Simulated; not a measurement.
# La2F2O2, PBE: a self-consistent calculation at fixed positions

Program: an electronic-structure code (development build), plane waves with its own PAW datasets. The cell is strained, with displaced atoms. It was generated, and needn't be a real material.

## Input

Lengths are in Å, energies in eV and positions fractional. Keys for the starting density, mixing and convergence are left out.

```yaml
crystal:
  lattice:
    - [4.126619, -0.083924, 0.003154]
    - [-0.083924, 3.975479, -0.046373]
    - [0.004501, -0.066182, 5.967268]
  atoms:
    - { symbol: La, position: [0.517463, 0.0104, 0.800388] }
    - { symbol: La, position: [0.011124, 0.493009, 0.218788] }
    - { symbol: F, position: [0.985551, 0.00343, 0.494413] }
    - { symbol: F, position: [0.492923, 0.479002, 0.502586] }
    - { symbol: O, position: [0.018922, 0.009293, 0.004071] }
    - { symbol: O, position: [0.491594, 0.490099, 0.990201] }
kpoints:
  mp_grid: { grid: [5, 5, 3], shift: [0.0, 0.5, 0.0] }
magnetization:
  spin_polarized: false
scf:
  occupations: { method: fermi_dirac }
  lower_state_search: "off"
hamiltonian:
  pseudopotentials: { kind: paw }
  xc: pbe
basis:
  ecutwfc: 420
```

## Result

- Free energy: -15264.1052 eV per cell, -2544.0175 eV per atom (its zero depends on the PAW datasets)
- Energy extrapolated to zero smearing: -15264.1052 eV per cell
- Valence electrons: 48
- k-points at the start of the run: 38
- Spin: not polarised

Electrons near each atom are the smooth valence density's integral over a sphere (radii in Å: La 1.40, F 0.96, O 0.95). The spheres may overlap, only waves up to 11 Å⁻¹ are summed, and the values aren't ionic charges.

| Atom | Electrons |
|---|---|
| La 1 | 8.32 |
| La 2 | 8.24 |
| F 3 | 6.70 |
| F 4 | 6.70 |
| O 5 | 5.72 |
| O 6 | 5.73 |

Long-wave Fourier components of the smooth valence density, as its integral over the cell times exp(-iG·r), in electrons:

| h k l | d, Å | Re | Im |
|---|---|---|---|
| 0 0 1 | 5.966 | 2.28 | -0.14 |
| 1 0 0 | 4.124 | -0.04 | -0.37 |
| 0 1 0 | 3.972 | 0.06 | -2.23 |
| 1 0 1 | 3.394 | -1.37 | -11.2 |
| 1 0 -1 | 3.391 | 0.26 | 9.20 |
| 0 1 -1 | 3.342 | 0.41 | -8.42 |
| 0 1 1 | 3.272 | 0.60 | 8.48 |
| 0 0 2 | 2.983 | 13.2 | 1.39 |
| 1 -1 0 | 2.922 | 12.2 | 0.44 |
| 1 1 0 | 2.804 | 12.1 | 1.77 |
| 1 -1 1 | 2.642 | -3.25 | -0.19 |
| 1 -1 -1 | 2.606 | -3.66 | -0.42 |
| 1 1 -1 | 2.553 | -2.93 | -1.47 |
| 1 1 1 | 2.522 | -3.81 | -1.13 |

This state isn't known to be the ground state.
